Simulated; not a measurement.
# Nb8P8S8, a composed functional: a self-consistent calculation at fixed positions

Program: an electronic-structure code (development build), plane waves with its own PAW datasets. The cell is disordered. It was generated, and needn't be a real material.

## Input

Lengths are in Å, energies in eV and positions fractional. Keys for the starting density, mixing and convergence are left out.

```yaml
crystal:
  lattice:
    - [7.583461, -1.070332, 0.616877]
    - [-1.254897, 7.190999, -2.826476]
    - [-0.42305, 0.052965, 7.449116]
  atoms:
    - { symbol: Nb, position: [0.223071, 0.480805, 0.83436] }
    - { symbol: Nb, position: [0.393174, 0.964847, 0.179771] }
    - { symbol: Nb, position: [0.903139, 0.56308, 0.099244] }
    - { symbol: Nb, position: [0.799708, 0.060743, 0.201208] }
    - { symbol: Nb, position: [0.497907, 0.011847, 0.805888] }
    - { symbol: Nb, position: [0.065291, 0.959131, 0.38672] }
    - { symbol: Nb, position: [0.436112, 0.314261, 0.520888] }
    - { symbol: Nb, position: [0.897414, 0.121586, 0.751081] }
    - { symbol: P, position: [0.525801, 0.644832, 0.159442] }
    - { symbol: P, position: [0.424238, 0.328639, 0.973408] }
    - { symbol: P, position: [0.631803, 0.097517, 0.51325] }
    - { symbol: P, position: [0.322291, 0.418478, 0.261704] }
    - { symbol: P, position: [0.846461, 0.8315, 0.876187] }
    - { symbol: P, position: [0.716701, 0.832456, 0.427339] }
    - { symbol: P, position: [0.629096, 0.284929, 0.151966] }
    - { symbol: P, position: [0.110958, 0.785288, 0.920657] }
    - { symbol: S, position: [0.010469, 0.736127, 0.602356] }
    - { symbol: S, position: [0.91858, 0.434181, 0.379975] }
    - { symbol: S, position: [0.642757, 0.509267, 0.8473] }
    - { symbol: S, position: [0.235047, 0.117872, 0.719871] }
    - { symbol: S, position: [0.541607, 0.755397, 0.91683] }
    - { symbol: S, position: [0.909265, 0.496136, 0.724986] }
    - { symbol: S, position: [0.352225, 0.684611, 0.520907] }
    - { symbol: S, position: [0.644814, 0.666918, 0.621971] }
kpoints:
  mp_grid: { grid: [3, 3, 3], shift: [0.0, 0.5, 0.0] }
magnetization:
  spin_polarized: false
scf:
  occupations: { method: fermi_dirac, width: 0.0554 }
  lower_state_search: "off"
hamiltonian:
  pseudopotentials: { kind: paw }
  xc: { exchange: r2scan, correlation: pbesol }
basis:
  ecutwfc: 500
```

## Result

- Free energy: -49912.0554 eV per cell, -2079.6690 eV per atom (its zero depends on the PAW datasets)
- Energy extrapolated to zero smearing: -49911.9746 eV per cell
- Valence electrons: 192
- k-points at the start of the run: 14
- Spin: not polarised

Electrons near each atom are the smooth valence density's integral over a sphere (radii in Å: Nb 1.40, P 1.39, S 1.32). The spheres may overlap, only waves up to 11 Å⁻¹ are summed, and the values aren't ionic charges.

| Atom | Electrons |
|---|---|
| Nb 1 | 11.27 |
| Nb 2 | 11.31 |
| Nb 3 | 11.19 |
| Nb 4 | 11.31 |
| Nb 5 | 11.38 |
| Nb 6 | 11.31 |
| Nb 7 | 11.34 |
| Nb 8 | 11.25 |
| P 9 | 5.13 |
| P 10 | 5.47 |
| P 11 | 4.92 |
| P 12 | 4.80 |
| P 13 | 5.33 |
| P 14 | 5.08 |
| P 15 | 4.85 |
| P 16 | 4.98 |
| S 17 | 5.63 |
| S 18 | 5.49 |
| S 19 | 5.98 |
| S 20 | 5.71 |
| S 21 | 6.09 |
| S 22 | 5.76 |
| S 23 | 5.43 |
| S 24 | 5.86 |

Long-wave Fourier components of the smooth valence density, as its integral over the cell times exp(-iG·r), in electrons:

| h k l | d, Å | Re | Im |
|---|---|---|---|
| 1 0 0 | 7.258 | -7.02 | 7.77 |
| 0 0 1 | 6.971 | 3.34 | 11.7 |
| 0 1 0 | 6.943 | 9.26 | 1.37 |
| 0 1 -1 | 6.129 | -9.18 | 15.7 |
| 1 -1 0 | 6.116 | -0.83 | -2.72 |
| 1 0 -1 | 5.288 | -9.12 | 6.54 |
| 1 -1 1 | 5.241 | -23.9 | 9.57 |
| 1 0 1 | 4.803 | 2.30 | 2.87 |
| 1 1 0 | 4.355 | -5.35 | 11.5 |
| 1 1 -1 | 4.272 | -9.43 | 2.19 |
| 0 1 1 | 4.225 | -3.79 | -2.87 |
| 1 -1 -1 | 4.144 | -5.65 | 0.64 |
| 2 -1 0 | 3.761 | -5.84 | -5.12 |
| 1 -2 1 | 3.754 | -13.2 | -1.19 |

This state isn't known to be the ground state.
